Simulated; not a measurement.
# Ba2Cu2Cl8, r2SCAN with spin-orbit coupling: a self-consistent calculation at fixed positions

Program: an electronic-structure code (development build), plane waves with its own PAW datasets. The cell is a known structure type with other elements put in, at an estimated volume. It was generated, and needn't be a real material.

## Input

Lengths are in Å, energies in eV and positions fractional. Keys for the starting density, mixing and convergence are left out.

```yaml
crystal:
  lattice:
    - [4.806612, 0.0, 0.0]
    - [2.403306, -8.449175, 0.0]
    - [0.0, 0.0, -6.782397]
  atoms:
    - { symbol: Ba, position: [0.85167, 0.29666, 0.4627] }
    - { symbol: Ba, position: [0.14833, 0.70334, 0.9627] }
    - { symbol: Cu, position: [0.41436, 0.17128, 0.0] }
    - { symbol: Cu, position: [0.58564, 0.82872, 0.5] }
    - { symbol: Cl, position: [0.30405, 0.3919, 0.195] }
    - { symbol: Cl, position: [0.69595, 0.6081, 0.695] }
    - { symbol: Cl, position: [0.33456, 0.33088, 0.7332] }
    - { symbol: Cl, position: [0.66544, 0.66912, 0.2332] }
    - { symbol: Cl, position: [0.47498, 0.05004, 0.31] }
    - { symbol: Cl, position: [0.52502, 0.94996, 0.81] }
    - { symbol: Cl, position: [0.9213, 0.1574, 0.0083] }
    - { symbol: Cl, position: [0.0787, 0.8426, 0.5083] }
kpoints:
  mp_grid: { grid: [4, 2, 3], shift: [0.5, 0.0, 0.5] }
magnetization:
  noncollinear: true
  spin_orbit: true
scf:
  occupations: { method: cold, width: 0.0391 }
hamiltonian:
  pseudopotentials: { kind: paw_fr }
  xc: r2scan
basis:
  ecutwfc: 500
```

## Result

- Free energy: -33847.1619 eV per cell, -2820.5968 eV per atom (its zero depends on the PAW datasets)
- Energy extrapolated to zero smearing: -33847.1599 eV per cell
- Valence electrons: 114
- k-points at the start of the run: 8
- Spin: spinor wavefunctions, with every site's spin moment under 0.01 μB

Electrons near each atom are the smooth valence density's integral over a sphere (radii in Å: Ba 1.40, Cu 1.40, Cl 1.28). The spheres may overlap, only waves up to 11 Å⁻¹ are summed, and the values aren't ionic charges.

| Atom | Electrons |
|---|---|
| Ba 1 | 7.30 |
| Ba 2 | 7.30 |
| Cu 3 | 18.74 |
| Cu 4 | 18.74 |
| Cl 5 | 6.32 |
| Cl 6 | 6.32 |
| Cl 7 | 6.32 |
| Cl 8 | 6.32 |
| Cl 9 | 6.31 |
| Cl 10 | 6.31 |
| Cl 11 | 6.27 |
| Cl 12 | 6.27 |

Long-wave Fourier components of the smooth valence density, as its integral over the cell times exp(-iG·r), in electrons:

| h k l | d, Å | Re | Im |
|---|---|---|---|
| 0 1 0 | 8.449 | 15.4 | 0.00 |
| 0 1 1 | 5.289 | -3.53 | -27.3 |
| 0 1 -1 | 5.289 | 3.53 | -27.3 |
| 1 0 0 | 4.623 | -31.5 | 0.00 |
| 1 1 0 | 4.623 | -31.5 | 0.00 |
| 0 2 0 | 4.225 | -26.0 | 0.00 |
| 1 0 1 | 3.820 | 0.47 | -20.9 |
| 1 0 -1 | 3.820 | -0.47 | -20.9 |
| 1 1 1 | 3.820 | -0.47 | 20.9 |
| 1 1 -1 | 3.820 | 0.47 | 20.9 |
| 1 2 0 | 3.656 | 2.08 | 0.00 |
| 1 -1 0 | 3.656 | 2.08 | 0.00 |
| 0 2 1 | 3.586 | -3.42 | -34.7 |
| 0 2 -1 | 3.586 | 3.42 | -34.7 |

A later search on this cell and these settings reached a state 9.6 meV per atom lower, so the state above isn't the ground state.
